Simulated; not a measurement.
# KSe2Cr, PBE: a self-consistent calculation at fixed positions

Program: an electronic-structure code (development build), plane waves with its own PAW datasets. The cell is a known structure type with other elements put in, at an estimated volume. It was generated, and needn't be a real material.

## Input

Lengths are in Å, energies in eV and positions fractional. Keys for the starting density, mixing and convergence are left out.

```yaml
crystal:
  lattice:
    - [3.877584, 0.0, 0.0]
    - [-1.938792, 3.358093, 0.0]
    - [-1.938792, 1.119364, 7.128291]
  atoms:
    - { symbol: K, position: [0.5, 0.5, 0.5] }
    - { symbol: Se, position: [0.263, 0.737, 0.789] }
    - { symbol: Se, position: [0.737, 0.263, 0.211] }
    - { symbol: Cr, position: [0.0, 0.0, 0.0] }
kpoints:
  mp_grid: { grid: [5, 5, 3], shift: [0.0, 0.0, 0.5] }
magnetization:
  spin_polarized: false
scf:
  occupations: { method: fermi_dirac }
  lower_state_search: "off"
hamiltonian:
  pseudopotentials: { kind: paw }
  xc: pbe
basis:
  ecutwfc: 420
```

## Result

- Free energy: -15855.0011 eV per cell, -3963.7503 eV per atom (its zero depends on the PAW datasets)
- Energy extrapolated to zero smearing: -15854.8733 eV per cell
- Valence electrons: 55
- k-points at the start of the run: 24
- Spin: not polarised

Electrons near each atom are the smooth valence density's integral over a sphere (radii in Å: K 1.40, Se 1.40, Cr 1.40). The spheres may overlap, only waves up to 11 Å⁻¹ are summed, and the values aren't ionic charges.

| Atom | Electrons |
|---|---|
| K 1 | 7.94 |
| Se 2 | 15.01 |
| Se 3 | 15.01 |
| Cr 4 | 12.93 |

Long-wave Fourier components of the smooth valence density, as its integral over the cell times exp(-iG·r), in electrons:

| h k l | d, Å | Re | Im |
|---|---|---|---|
| 0 0 1 | 7.128 | 12.2 | 0.00 |
| 0 0 2 | 3.564 | -5.29 | 0.00 |
| 0 1 0 | 3.317 | 2.52 | 0.00 |
| 1 0 0 | 3.317 | 2.52 | 0.00 |
| 1 -1 -1 | 3.317 | 2.52 | 0.00 |
| 1 0 -1 | 3.204 | -7.37 | 0.00 |
| 1 -1 0 | 3.204 | -7.37 | 0.00 |
| 0 1 1 | 3.204 | -7.37 | 0.00 |
| 0 1 -1 | 2.844 | 33.6 | 0.00 |
| 1 0 1 | 2.844 | 33.6 | 0.00 |
| 1 -1 -2 | 2.844 | 33.6 | 0.00 |
| 0 1 2 | 2.641 | -3.81 | 0.00 |
| 1 0 -2 | 2.641 | -3.81 | 0.00 |
| 1 -1 1 | 2.641 | -3.81 | 0.00 |

This state isn't known to be the ground state.
